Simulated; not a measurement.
# LaPtGe3, HSE06: a self-consistent calculation at fixed positions

Program: an electronic-structure code (development build), plane waves with its own PAW datasets. The cell is a known structure type with other elements put in, at an estimated volume. It was generated, and needn't be a real material.

## Input

Lengths are in Å, energies in eV and positions fractional. Keys for the starting density, mixing and convergence are left out.

```yaml
crystal:
  lattice:
    - [0.0, 4.474949, 0.0]
    - [4.474949, 0.0, 0.0]
    - [2.237474, 2.237474, -5.044381]
  atoms:
    - { symbol: La, position: [0.0, 0.0, 0.0] }
    - { symbol: Pt, position: [0.64751, 0.64751, 0.70498] }
    - { symbol: Ge, position: [0.4045, 0.4045, 0.191] }
    - { symbol: Ge, position: [0.75688, 0.25688, 0.48624] }
    - { symbol: Ge, position: [0.25688, 0.75688, 0.48624] }
kpoints:
  mp_grid: { grid: [3, 3, 2], shift: [0, 0, 0] }
magnetization:
  spin_polarized: false
scf:
  occupations: { method: gaussian, width: 0.0138 }
hamiltonian:
  pseudopotentials: { kind: paw }
  xc: hse06
basis:
  ecutwfc: 420
```

## Result

The hybrid ran on the mesh above. Its free energy and density were then corrected to a 5×5×4 mesh, by adding the change that a PBE run showed between the two meshes.

- Free energy: -31671.4738 eV per cell, -6334.2948 eV per atom (its zero depends on the PAW datasets)
- Valence electrons: 71
- k-points at the start of the run: 8
- Spin: not polarised

Electrons near each atom are the smooth valence density's integral over a sphere (radii in Å: La 1.40, Pt 1.40, Ge 1.40). The spheres may overlap, only waves up to 11 Å⁻¹ are summed, and the values aren't ionic charges.

| Atom | Electrons |
|---|---|
| La 1 | 8.06 |
| Pt 2 | 17.27 |
| Ge 3 | 13.16 |
| Ge 4 | 13.13 |
| Ge 5 | 13.13 |

Long-wave Fourier components of the smooth valence density, as its integral over the cell times exp(-iG·r), in electrons:

| h k l | d, Å | Re | Im |
|---|---|---|---|
| 0 0 1 | 5.044 | -16.4 | 1.05 |
| 0 1 0 | 4.091 | -11.4 | 4.58 |
| 0 1 1 | 4.091 | -11.5 | -4.58 |
| 1 0 0 | 4.091 | -11.4 | 4.58 |
| 1 0 1 | 4.091 | -11.5 | -4.58 |
| 1 1 1 | 3.164 | 5.68 | 0.00 |
| 1 -1 0 | 3.164 | 5.69 | 0.00 |
| 1 0 -1 | 2.688 | 14.3 | -5.39 |
| 0 1 2 | 2.688 | 14.3 | 5.39 |
| 0 1 -1 | 2.688 | 14.3 | -5.39 |
| 1 0 2 | 2.688 | 14.3 | 5.39 |
| 1 1 0 | 2.680 | 21.7 | -2.42 |
| 1 -1 -1 | 2.680 | 21.7 | -2.42 |
| 1 1 2 | 2.680 | 21.7 | 2.43 |

This state isn't known to be the ground state.
